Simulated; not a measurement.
# Ca2Pt2O6, PBE: a self-consistent calculation at fixed positions

Program: an electronic-structure code (development build), plane waves with its own PAW datasets. The cell is strained, with displaced atoms. It was generated, and needn't be a real material.

## Input

Lengths are in Å, energies in eV and positions fractional. Keys for the starting density, mixing and convergence are left out.

```yaml
crystal:
  lattice:
    - [3.247232, -0.031734, -0.040404]
    - [1.673967, -5.202298, 0.04528]
    - [0.095005, 0.097044, -7.47452]
  atoms:
    - { symbol: Ca, position: [0.256841, 0.547674, 0.757112] }
    - { symbol: Ca, position: [0.711608, 0.54527, 0.227015] }
    - { symbol: Pt, position: [0.010547, 0.040593, 0.985775] }
    - { symbol: Pt, position: [0.982176, 0.0007, 0.503404] }
    - { symbol: O, position: [0.930877, 0.104792, 0.739707] }
    - { symbol: O, position: [0.084362, 0.860965, 0.218145] }
    - { symbol: O, position: [0.634155, 0.776995, 0.935535] }
    - { symbol: O, position: [0.451829, 0.233056, 0.410727] }
    - { symbol: O, position: [0.350547, 0.293905, 0.020312] }
    - { symbol: O, position: [0.5645, 0.731787, 0.548383] }
kpoints:
  mp_grid: { grid: [6, 4, 3], shift: [0.0, 0.5, 0.5] }
magnetization:
  spin_polarized: false
scf:
  occupations: { method: fermi_dirac }
  lower_state_search: "off"
hamiltonian:
  pseudopotentials: { kind: paw }
  xc: pbe
basis:
  ecutwfc: 420
```

## Result

- Free energy: -32082.2581 eV per cell, -3208.2258 eV per atom (its zero depends on the PAW datasets)
- Energy extrapolated to zero smearing: -32082.1894 eV per cell
- Valence electrons: 92
- k-points at the start of the run: 36
- Spin: not polarised

Electrons near each atom are the smooth valence density's integral over a sphere (radii in Å: Ca 1.40, Pt 1.40, O 0.95). The spheres may overlap, only waves up to 11 Å⁻¹ are summed, and the values aren't ionic charges.

| Atom | Electrons |
|---|---|
| Ca 1 | 8.56 |
| Ca 2 | 8.55 |
| Pt 3 | 17.35 |
| Pt 4 | 17.34 |
| O 5 | 5.85 |
| O 6 | 5.66 |
| O 7 | 5.62 |
| O 8 | 5.58 |
| O 9 | 5.62 |
| O 10 | 5.61 |

Long-wave Fourier components of the smooth valence density, as the integral over the cell of the density times exp(-iG·r), in electrons:

| h k l | d, Å | Re | Im |
|---|---|---|---|
| 0 0 1 | 7.471 | 2.96 | 2.14 |
| 0 1 0 | 5.184 | 21.4 | 1.75 |
| 0 1 -1 | 4.312 | -2.26 | -5.09 |
| 0 1 1 | 4.208 | -1.53 | -0.46 |
| 0 0 2 | 3.735 | 16.9 | 1.76 |
| 1 1 0 | 3.115 | 22.0 | -1.12 |
| 1 0 0 | 3.080 | 13.8 | 0.13 |
| 0 1 -2 | 3.069 | 20.6 | -8.31 |
| 0 1 2 | 2.994 | 28.1 | -3.29 |
| 1 1 1 | 2.893 | -6.51 | 0.17 |
| 1 0 1 | 2.880 | 6.20 | -0.26 |
| 1 1 -1 | 2.859 | -0.21 | -5.38 |
| 1 0 -1 | 2.816 | -1.27 | -5.44 |
| 0 2 0 | 2.592 | 10.6 | -8.29 |

This state isn't known to be the ground state.
